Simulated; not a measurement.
# Ca6Li6Pb6, PBE: a self-consistent calculation at fixed positions

Program: an electronic-structure code (development build), plane waves with its own PAW datasets. The cell is strained, with displaced atoms. It was generated, and needn't be a real material.

## Input

Lengths are in Å, energies in eV and positions fractional. Keys for the starting density, mixing and convergence are left out.

```yaml
crystal:
  lattice:
    - [7.505374, 4.373603, 0.015609]
    - [-2.505631, 4.380253, -0.01007]
    - [0.028604, -0.009391, 11.38941]
  atoms:
    - { symbol: Ca, position: [0.021678, 0.99534, 0.316413] }
    - { symbol: Ca, position: [0.49248, 0.495443, 0.326686] }
    - { symbol: Ca, position: [0.980394, 0.032538, 0.633376] }
    - { symbol: Ca, position: [0.470874, 0.492767, 0.675691] }
    - { symbol: Ca, position: [0.028149, 0.020122, 0.013574] }
    - { symbol: Ca, position: [0.517491, 0.495214, 0.986834] }
    - { symbol: Li, position: [0.347894, 0.966865, 0.202619] }
    - { symbol: Li, position: [0.815405, 0.522049, 0.196095] }
    - { symbol: Li, position: [0.331975, 0.98811, 0.805506] }
    - { symbol: Li, position: [0.797681, 0.456214, 0.804724] }
    - { symbol: Li, position: [0.158724, 0.504963, 0.506754] }
    - { symbol: Li, position: [0.696122, 0.993406, 0.506165] }
    - { symbol: Pb, position: [0.161864, 0.529242, 0.14765] }
    - { symbol: Pb, position: [0.637543, 0.010434, 0.170274] }
    - { symbol: Pb, position: [0.149454, 0.488634, 0.856249] }
    - { symbol: Pb, position: [0.656869, 0.02687, 0.844578] }
    - { symbol: Pb, position: [0.351292, 0.021196, 0.503406] }
    - { symbol: Pb, position: [0.824402, 0.491256, 0.502305] }
kpoints:
  mp_grid: { grid: [2, 4, 2], shift: [0.5, 0.0, 0.0] }
magnetization:
  spin_polarized: false
scf:
  occupations: { method: gaussian, width: 0.0717 }
  lower_state_search: "off"
hamiltonian:
  pseudopotentials: { kind: paw }
  xc: pbe
basis:
  ecutwfc: 420
```

## Result

- Free energy: -83574.5748 eV per cell, -4643.0319 eV per atom (its zero depends on the PAW datasets)
- Energy extrapolated to zero smearing: -83574.5620 eV per cell
- Valence electrons: 162
- k-points at the start of the run: 8
- Spin: not polarised

Electrons near each atom are the smooth valence density's integral over a sphere (radii in Å: Ca 1.40, Li 1.40, Pb 1.40). The spheres may overlap, only waves up to 11 Å⁻¹ are summed, and the values aren't ionic charges.

| Atom | Electrons |
|---|---|
| Ca 1 | 8.36 |
| Ca 2 | 8.39 |
| Ca 3 | 8.39 |
| Ca 4 | 8.38 |
| Ca 5 | 8.40 |
| Ca 6 | 8.39 |
| Li 7 | 2.75 |
| Li 8 | 2.56 |
| Li 9 | 2.60 |
| Li 10 | 2.67 |
| Li 11 | 2.58 |
| Li 12 | 2.66 |
| Pb 13 | 12.13 |
| Pb 14 | 12.11 |
| Pb 15 | 12.08 |
| Pb 16 | 12.12 |
| Pb 17 | 12.10 |
| Pb 18 | 12.14 |

Long-wave Fourier components of the smooth valence density, as its integral over the cell times exp(-iG·r), in electrons:

| h k l | d, Å | Re | Im |
|---|---|---|---|
| 0 0 1 | 11.389 | 1.50 | -1.76 |
| 1 0 0 | 8.686 | -3.51 | -1.67 |
| 1 0 1 | 6.919 | -1.64 | -4.23 |
| 1 0 -1 | 6.895 | 2.04 | -2.23 |
| 0 0 2 | 5.695 | 4.07 | -1.83 |
| 0 1 0 | 5.046 | -0.19 | -6.02 |
| 1 0 2 | 4.770 | 4.25 | -4.66 |
| 1 0 -2 | 4.755 | 6.64 | 2.48 |
| 0 1 -1 | 4.620 | -8.55 | 4.40 |
| 0 1 1 | 4.607 | 2.60 | -1.81 |
| 1 1 0 | 4.379 | 5.64 | 11.9 |
| 1 -1 0 | 4.348 | -0.67 | 10.5 |
| 2 0 0 | 4.343 | 11.2 | -17.7 |
| 1 1 -1 | 4.089 | 0.55 | 26.4 |

This state isn't known to be the ground state.
